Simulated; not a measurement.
# O7Mg2P2, PBE: a self-consistent calculation at fixed positions

Program: an electronic-structure code (development build), plane waves with its own PAW datasets. The cell is a slab in vacuum. It was generated, and needn't be a real material.

## Input

Lengths are in Å, energies in eV and positions fractional. Keys for the starting density, mixing and convergence are left out.

```yaml
crystal:
  lattice:
    - [4.702516, 0.0, 0.0]
    - [0.875953, -5.307816, 0.0]
    - [0.0, 0.0, 19.50316517]
  atoms:
    - { symbol: O, position: [0.051781, 0.95927, 0.40736119] }
    - { symbol: O, position: [0.437559, 0.937211, 0.51123092] }
    - { symbol: O, position: [0.715032, 0.596317, 0.38754789] }
    - { symbol: O, position: [0.904385, 0.721663, 0.5698544] }
    - { symbol: O, position: [0.33925, 0.333267, 0.42873928] }
    - { symbol: Mg, position: [0.622378, 0.571758, 0.48799508] }
    - { symbol: Mg, position: [0.711043, 0.072896, 0.58725127] }
    - { symbol: P, position: [0.182045, 0.124535, 0.46399885] }
    - { symbol: P, position: [0.126586, 0.529148, 0.61245211] }
    - { symbol: O, position: [0.916522, 0.267992, 0.51533221] }
    - { symbol: O, position: [0.410236, 0.394892, 0.56551299] }
kpoints:
  mp_grid: { grid: [4, 4, 1], shift: [0.0, 0.5, 0.0] }
magnetization:
  spin_polarized: false
scf:
  occupations: { method: fermi_dirac }
hamiltonian:
  pseudopotentials: { kind: paw }
  xc: pbe
basis:
  ecutwfc: 420
efield:
  axis: 3
  dipole_correction: true
  amplitude: 0.019
```

## Result

- Free energy: -9328.4202 eV per cell, -848.0382 eV per atom (its zero depends on the PAW datasets)
- Energy extrapolated to zero smearing: -9328.2508 eV per cell
- Valence electrons: 72
- k-points at the start of the run: 8
- Spin: not polarised

Electrons near each atom are the smooth valence density's integral over a sphere (radii in Å: O 0.95, Mg 1.40, P 1.39). The spheres may overlap, only waves up to 11 Å⁻¹ are summed, and the values aren't ionic charges.

| Atom | Electrons |
|---|---|
| O 1 | 5.59 |
| O 2 | 5.76 |
| O 3 | 5.18 |
| O 4 | 5.82 |
| O 5 | 5.68 |
| Mg 6 | 9.42 |
| Mg 7 | 9.22 |
| P 8 | 7.74 |
| P 9 | 5.95 |
| O 10 | 5.79 |
| O 11 | 5.73 |

Long-wave Fourier components of the smooth valence density, as the integral over the cell of the density times exp(-iG·r), in electrons:

| h k l | d, Å | Re | Im |
|---|---|---|---|
| 0 0 1 | 19.503 | -64.3 | 2.41 |
| 0 0 2 | 9.752 | 44.5 | -4.30 |
| 0 0 3 | 6.501 | -20.7 | 5.63 |
| 0 1 0 | 5.308 | -3.96 | -3.34 |
| 0 1 1 | 5.122 | 4.68 | 4.58 |
| 0 1 -1 | 5.122 | 1.83 | 2.55 |
| 0 0 4 | 4.876 | 1.00 | -6.50 |
| 0 1 2 | 4.662 | -3.78 | -5.88 |
| 0 1 -2 | 4.662 | 0.14 | -1.91 |
| 1 0 0 | 4.640 | -3.92 | 8.45 |
| 1 0 1 | 4.514 | 1.95 | -7.47 |
| 1 0 -1 | 4.514 | 7.16 | -7.33 |
| 1 0 2 | 4.190 | -0.44 | 5.03 |
| 1 0 -2 | 4.190 | -11.5 | 4.27 |

This state isn't known to be the ground state.
